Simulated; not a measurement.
# SnTmPd2, PBE: a self-consistent calculation at fixed positions

Program: an electronic-structure code (development build), plane waves with its own PAW datasets. The cell is strained, with displaced atoms. It was generated, and needn't be a real material.

## Input

Lengths are in Å, energies in eV and positions fractional. Keys for the starting density, mixing and convergence are left out.

```yaml
crystal:
  lattice:
    - [0.034942, 3.428432, 3.434752]
    - [3.443117, 0.005296, 3.464398]
    - [3.4661, 3.481062, -0.017688]
  atoms:
    - { symbol: Sn, position: [0.017096, 0.983866, 0.0263] }
    - { symbol: Tm, position: [0.513265, 0.468896, 0.494077] }
    - { symbol: Pd, position: [0.214478, 0.240191, 0.276385] }
    - { symbol: Pd, position: [0.74042, 0.76753, 0.757407] }
kpoints:
  mp_grid: { grid: [5, 5, 5], shift: [0.5, 0.0, 0.5] }
magnetization:
  spin_polarized: true
scf:
  occupations: { method: fermi_dirac }
hamiltonian:
  pseudopotentials: { kind: paw }
  xc: pbe
basis:
  ecutwfc: 420
```

## Result

- Free energy: -32884.4667 eV per cell, -8221.1167 eV per atom (its zero depends on the PAW datasets)
- Energy extrapolated to zero smearing: -32884.3345 eV per cell
- Valence electrons: 73
- k-points at the start of the run: 63
- Spin: collinear
- Total spin moment of the cell: about 1.5 μB

Electrons near each atom are the smooth valence density's integral over a sphere (radii in Å: Sn 1.40, Tm 1.40, Pd 1.40). The spheres may overlap, only waves up to 11 Å⁻¹ are summed, and the values aren't ionic charges. The spin moments are the program's own, from other spheres that don't overlap.

| Atom | Electrons | Spin moment, μB |
|---|---|---|
| Sn 1 | 12.21 | 0.00 |
| Tm 2 | 20.89 | 1.46 |
| Pd 3 | 17.25 | 0.00 |
| Pd 4 | 17.24 | 0.00 |

Long-wave Fourier components of the smooth valence density, as its integral over the cell times exp(-iG·r), in electrons:

| h k l | d, Å | Re | Im |
|---|---|---|---|
| 0 0 1 | 4.019 | -9.86 | -2.15 |
| 1 1 1 | 3.991 | -11.0 | -4.43 |
| 0 1 0 | 3.983 | -5.35 | -2.56 |
| 1 0 0 | 3.938 | -5.78 | 0.77 |
| 1 1 0 | 3.458 | 0.66 | -1.15 |
| 1 0 1 | 3.451 | -0.10 | -4.17 |
| 0 1 1 | 3.437 | -0.01 | 6.69 |
| 0 1 -1 | 2.460 | 39.1 | 5.49 |
| 1 1 2 | 2.456 | 39.1 | -1.46 |
| 1 2 1 | 2.442 | 38.4 | 3.93 |
| 1 0 -1 | 2.433 | 38.5 | 3.39 |
| 2 1 1 | 2.426 | 38.4 | 1.97 |
| 1 -1 0 | 2.415 | 38.1 | -1.94 |
| 1 0 2 | 2.098 | -6.55 | -2.28 |

This state isn't known to be the ground state. An open f shell has many self-consistent states, and a run often ends in a higher one.
